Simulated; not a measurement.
# Nb4Se4I4, a composed functional: a self-consistent calculation at fixed positions

Program: an electronic-structure code (development build), plane waves with its own PAW datasets. The cell is strained, with displaced atoms. It was generated, and needn't be a real material.

## Input

Lengths are in Å, energies in eV and positions fractional. Keys for the starting density, mixing and convergence are left out.

```yaml
crystal:
  lattice:
    - [0.00479, 5.418364, 5.420429]
    - [5.42123, 0.001577, 5.423642]
    - [5.413137, 5.413484, 0.009671]
  atoms:
    - { symbol: Nb, position: [0.402396, 0.387506, 0.413468] }
    - { symbol: Nb, position: [0.786749, 0.401796, 0.391864] }
    - { symbol: Nb, position: [0.399491, 0.3939, 0.814366] }
    - { symbol: Nb, position: [0.396553, 0.798251, 0.415155] }
    - { symbol: Se, position: [0.637653, 0.599841, 0.620288] }
    - { symbol: Se, position: [0.112296, 0.636307, 0.636129] }
    - { symbol: Se, position: [0.618014, 0.605021, 0.160459] }
    - { symbol: Se, position: [0.623073, 0.110713, 0.624195] }
    - { symbol: I, position: [0.129972, 0.125398, 0.142223] }
    - { symbol: I, position: [0.602059, 0.148233, 0.132155] }
    - { symbol: I, position: [0.142765, 0.128351, 0.597704] }
    - { symbol: I, position: [0.112514, 0.623689, 0.119956] }
kpoints:
  mp_grid: { grid: [3, 3, 3], shift: [0.5, 0.5, 0.5] }
magnetization:
  spin_polarized: false
scf:
  occupations: { method: fermi_dirac, width: 0.0309 }
  lower_state_search: "off"
hamiltonian:
  pseudopotentials: { kind: paw }
  xc: { exchange: r2scan, correlation: pbesol }
basis:
  ecutwfc: 500
```

## Result

- Free energy: -70378.8699 eV per cell, -5864.9058 eV per atom (its zero depends on the PAW datasets)
- Energy extrapolated to zero smearing: -70378.8589 eV per cell
- Valence electrons: 184
- k-points at the start of the run: 14
- Spin: not polarised

Electrons near each atom are the smooth valence density's integral over a sphere (radii in Å: Nb 1.40, Se 1.40, I 1.40). The spheres may overlap, only waves up to 11 Å⁻¹ are summed, and the values aren't ionic charges.

| Atom | Electrons |
|---|---|
| Nb 1 | 11.55 |
| Nb 2 | 11.79 |
| Nb 3 | 11.41 |
| Nb 4 | 11.52 |
| Se 5 | 15.51 |
| Se 6 | 15.27 |
| Se 7 | 15.75 |
| Se 8 | 15.34 |
| I 9 | 15.20 |
| I 10 | 15.22 |
| I 11 | 15.21 |
| I 12 | 15.18 |

Long-wave Fourier components of the smooth valence density, as its integral over the cell times exp(-iG·r), in electrons:

| h k l | d, Å | Re | Im |
|---|---|---|---|
| 1 1 1 | 6.260 | -26.7 | 12.9 |
| 0 1 0 | 6.257 | -25.1 | -13.3 |
| 1 0 0 | 6.252 | -24.6 | -10.2 |
| 0 0 1 | 6.245 | -27.6 | -13.2 |
| 1 1 0 | 5.417 | 11.3 | 0.92 |
| 1 0 1 | 5.415 | 14.3 | -0.47 |
| 0 1 1 | 5.415 | 4.96 | 0.18 |
| 1 2 1 | 3.834 | 3.37 | -7.55 |
| 2 1 1 | 3.832 | 4.65 | 1.38 |
| 1 -1 0 | 3.830 | 4.05 | -12.4 |
| 1 1 2 | 3.828 | 4.03 | 4.46 |
| 0 1 -1 | 3.828 | 4.08 | -1.87 |
| 1 0 -1 | 3.825 | 4.25 | -3.16 |
| 2 2 1 | 3.269 | 6.78 | 10.6 |

This state isn't known to be the ground state.
